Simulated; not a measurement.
# K4Ge2C4, r2SCAN: a self-consistent calculation at fixed positions

Program: an electronic-structure code (development build), plane waves with its own PAW datasets. The cell is a known structure type with other elements put in, at an estimated volume. It was generated, and needn't be a real material.

## Input

Lengths are in Å, energies in eV and positions fractional. Keys for the starting density, mixing and convergence are left out.

```yaml
crystal:
  lattice:
    - [0.0, 0.0, 6.110256]
    - [6.201705, -3.279084, 3.055128]
    - [6.201705, 3.279084, -3.055128]
  atoms:
    - { symbol: K, position: [0.337, 0.0186, 0.6926] }
    - { symbol: K, position: [0.663, 0.9814, 0.3074] }
    - { symbol: K, position: [0.163, 0.6926, 0.0186] }
    - { symbol: K, position: [0.837, 0.3074, 0.9814] }
    - { symbol: Ge, position: [0.25, 0.5, 0.5] }
    - { symbol: Ge, position: [0.75, 0.5, 0.5] }
    - { symbol: C, position: [0.3269, 0.7761, 0.4299] }
    - { symbol: C, position: [0.6731, 0.2239, 0.5701] }
    - { symbol: C, position: [0.1731, 0.4299, 0.7761] }
    - { symbol: C, position: [0.8269, 0.5701, 0.2239] }
kpoints:
  mp_grid: { grid: [4, 3, 3], shift: [0.0, 0.0, 0.0] }
magnetization:
  spin_polarized: false
scf:
  occupations: { method: fermi_dirac, width: 0.0254 }
  lower_state_search: "off"
hamiltonian:
  pseudopotentials: { kind: paw }
  xc: r2scan
basis:
  ecutwfc: 500
```

## Result

- Free energy: -15769.7051 eV per cell, -1576.9705 eV per atom (its zero depends on the PAW datasets)
- Energy extrapolated to zero smearing: -15769.6969 eV per cell
- Valence electrons: 80
- k-points at the start of the run: 14
- Spin: not polarised

Electrons near each atom are the smooth valence density's integral over a sphere (radii in Å: K 1.40, Ge 1.40, C 1.06). The spheres may overlap, only waves up to 11 Å⁻¹ are summed, and the values aren't ionic charges.

| Atom | Electrons |
|---|---|
| K 1 | 7.87 |
| K 2 | 7.87 |
| K 3 | 7.87 |
| K 4 | 7.87 |
| Ge 5 | 12.89 |
| Ge 6 | 12.89 |
| C 7 | 3.28 |
| C 8 | 3.28 |
| C 9 | 3.28 |
| C 10 | 3.28 |

Long-wave Fourier components of the smooth valence density, as its integral over the cell times exp(-iG·r), in electrons:

| h k l | d, Å | Re | Im |
|---|---|---|---|
| 0 1 1 | 6.202 | 21.8 | 0.00 |
| 0 0 1 | 5.798 | -20.7 | 0.00 |
| 0 1 0 | 5.798 | -20.7 | 0.00 |
| 1 0 -2 | 3.627 | 9.64 | 0.00 |
| 1 1 1 | 3.627 | 9.64 | 0.00 |
| 1 2 0 | 3.627 | -9.64 | 0.00 |
| 1 -1 -1 | 3.627 | -9.64 | 0.00 |
| 0 2 1 | 3.498 | -29.7 | 0.00 |
| 0 1 2 | 3.498 | -29.7 | 0.00 |
| 0 1 -1 | 3.279 | 4.05 | 0.00 |
| 0 2 2 | 3.101 | -7.04 | 0.00 |
| 2 1 -1 | 3.055 | 10.6 | 0.00 |
| 0 0 2 | 2.899 | 19.6 | 0.00 |
| 0 2 0 | 2.899 | 19.6 | 0.00 |

This state isn't known to be the ground state.
